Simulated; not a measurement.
# F2S2La2Cu2, r2SCAN: a self-consistent calculation at fixed positions

Program: an electronic-structure code (development build), plane waves with its own PAW datasets. The cell is a known structure type with other elements put in, then strained and with its atoms displaced. It was generated, and needn't be a real material.

## Input

Lengths are in Å, energies in eV and positions fractional. Keys for the starting density, mixing and convergence are left out.

```yaml
crystal:
  lattice:
    - [4.129976, -0.103544, 0.065361]
    - [-0.103544, 4.092403, 0.040461]
    - [0.139307, 0.086238, 8.535735]
  atoms:
    - { symbol: F, position: [0.259749, 0.765657, 1.0e-05] }
    - { symbol: F, position: [0.745028, 0.255008, 0.007419] }
    - { symbol: S, position: [0.24925, 0.243615, 0.661272] }
    - { symbol: S, position: [0.736831, 0.757655, 0.338443] }
    - { symbol: La, position: [0.242898, 0.23047, 0.15902] }
    - { symbol: La, position: [0.745721, 0.722169, 0.853801] }
    - { symbol: Cu, position: [0.235769, 0.763962, 0.509752] }
    - { symbol: Cu, position: [0.723386, 0.247345, 0.497167] }
kpoints:
  mp_grid: { grid: [5, 5, 2], shift: [0.0, 0.5, 0.5] }
magnetization:
  spin_polarized: false
scf:
  occupations: { method: gaussian, width: 0.0166 }
  lower_state_search: "off"
hamiltonian:
  pseudopotentials: { kind: paw }
  xc: r2scan
basis:
  ecutwfc: 500
```

## Result

- Free energy: -29232.0044 eV per cell, -3654.0005 eV per atom (its zero depends on the PAW datasets)
- Energy extrapolated to zero smearing: -29232.0036 eV per cell
- Valence electrons: 86
- k-points at the start of the run: 25
- Spin: not polarised

Electrons near each atom are the smooth valence density's integral over a sphere (radii in Å: F 0.96, S 1.32, La 1.40, Cu 1.40). The spheres may overlap, only waves up to 11 Å⁻¹ are summed, and the values aren't ionic charges.

| Atom | Electrons |
|---|---|
| F 1 | 6.80 |
| F 2 | 6.80 |
| S 3 | 5.38 |
| S 4 | 5.38 |
| La 5 | 8.23 |
| La 6 | 8.25 |
| Cu 7 | 18.48 |
| Cu 8 | 18.49 |

Long-wave Fourier components of the smooth valence density, as its integral over the cell times exp(-iG·r), in electrons:

| h k l | d, Å | Re | Im |
|---|---|---|---|
| 0 0 1 | 8.531 | -18.0 | 0.04 |
| 0 0 2 | 4.266 | 37.2 | -1.66 |
| 1 0 0 | 4.124 | -2.03 | -0.18 |
| 0 1 0 | 4.088 | 2.15 | -0.14 |
| 1 0 1 | 3.762 | -0.56 | 0.58 |
| 0 1 1 | 3.717 | -5.86 | -0.89 |
| 1 0 -1 | 3.666 | 2.12 | 0.40 |
| 0 1 -1 | 3.656 | 2.49 | 1.65 |
| 1 0 2 | 3.015 | -15.6 | -0.18 |
| 0 1 2 | 2.983 | -8.39 | -0.79 |
| 1 -1 0 | 2.980 | -26.5 | -5.97 |
| 0 1 -2 | 2.921 | 11.5 | 1.59 |
| 1 0 -2 | 2.917 | 11.7 | 1.19 |
| 0 0 3 | 2.844 | -20.0 | 1.99 |

This state isn't known to be the ground state.
